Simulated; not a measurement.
# Cr2OBr2, a composed functional: a self-consistent calculation at fixed positions

Program: an electronic-structure code (development build), plane waves with its own PAW datasets. The cell is a crystal's, with a point defect. It was generated, and needn't be a real material.

## Input

Lengths are in Å, energies in eV and positions fractional. Keys for the starting density, mixing and convergence are left out.

```yaml
crystal:
  lattice:
    - [3.822196, -0.016904, 0.066263]
    - [-0.014143, 3.156311, -0.034242]
    - [0.143401, -0.088571, 8.248101]
  atoms:
    - { symbol: Cr, position: [0.237899, 0.259257, 0.092246] }
    - { symbol: Cr, position: [0.71969, 0.741264, 0.890006] }
    - { symbol: O, position: [0.750673, 0.292395, 0.048876] }
    - { symbol: Br, position: [0.273863, 0.769764, 0.318414] }
    - { symbol: Br, position: [0.751093, 0.220129, 0.683585] }
kpoints:
  mp_grid: { grid: [5, 6, 3], shift: [0.5, 0.5, 0.0] }
magnetization:
  spin_polarized: false
scf:
  occupations: { method: methfessel_paxton, width: 0.2514 }
  lower_state_search: "off"
hamiltonian:
  pseudopotentials: { kind: paw }
  xc: { exchange: { pbe: 0.63, rpw86: 0.37 }, correlation: pbe }
basis:
  ecutwfc: 420
```

## Result

- Free energy: -12933.7936 eV per cell, -2586.7587 eV per atom (its zero depends on the PAW datasets)
- Energy extrapolated to zero smearing: -12933.7955 eV per cell
- Valence electrons: 48
- k-points at the start of the run: 45
- Spin: not polarised

Electrons near each atom are the smooth valence density's integral over a sphere (radii in Å: Cr 1.40, O 0.95, Br 1.40). The spheres may overlap, only waves up to 11 Å⁻¹ are summed, and the values aren't ionic charges.

| Atom | Electrons |
|---|---|
| Cr 1 | 13.59 |
| Cr 2 | 13.59 |
| O 3 | 5.71 |
| Br 4 | 6.13 |
| Br 5 | 6.24 |

Long-wave Fourier components of the smooth valence density, as its integral over the cell times exp(-iG·r), in electrons:

| h k l | d, Å | Re | Im |
|---|---|---|---|
| 0 0 1 | 8.243 | 21.4 | -0.56 |
| 0 0 2 | 4.122 | 4.86 | -2.06 |
| 1 0 0 | 3.820 | -1.77 | 4.80 |
| 1 0 1 | 3.513 | -17.7 | 2.59 |
| 1 0 -1 | 3.421 | 16.0 | 4.84 |
| 0 1 0 | 3.156 | -1.32 | -4.25 |
| 0 1 -1 | 2.968 | 4.88 | -5.08 |
| 0 1 1 | 2.926 | -9.48 | -4.08 |
| 1 0 2 | 2.851 | -10.5 | -1.19 |
| 1 0 -2 | 2.755 | 10.8 | 3.89 |
| 0 0 3 | 2.748 | 1.35 | -4.28 |
| 0 1 -2 | 2.532 | 19.2 | -5.21 |
| 0 1 2 | 2.480 | -21.7 | -4.14 |
| 1 -1 0 | 2.443 | 8.73 | 1.54 |

This state isn't known to be the ground state.
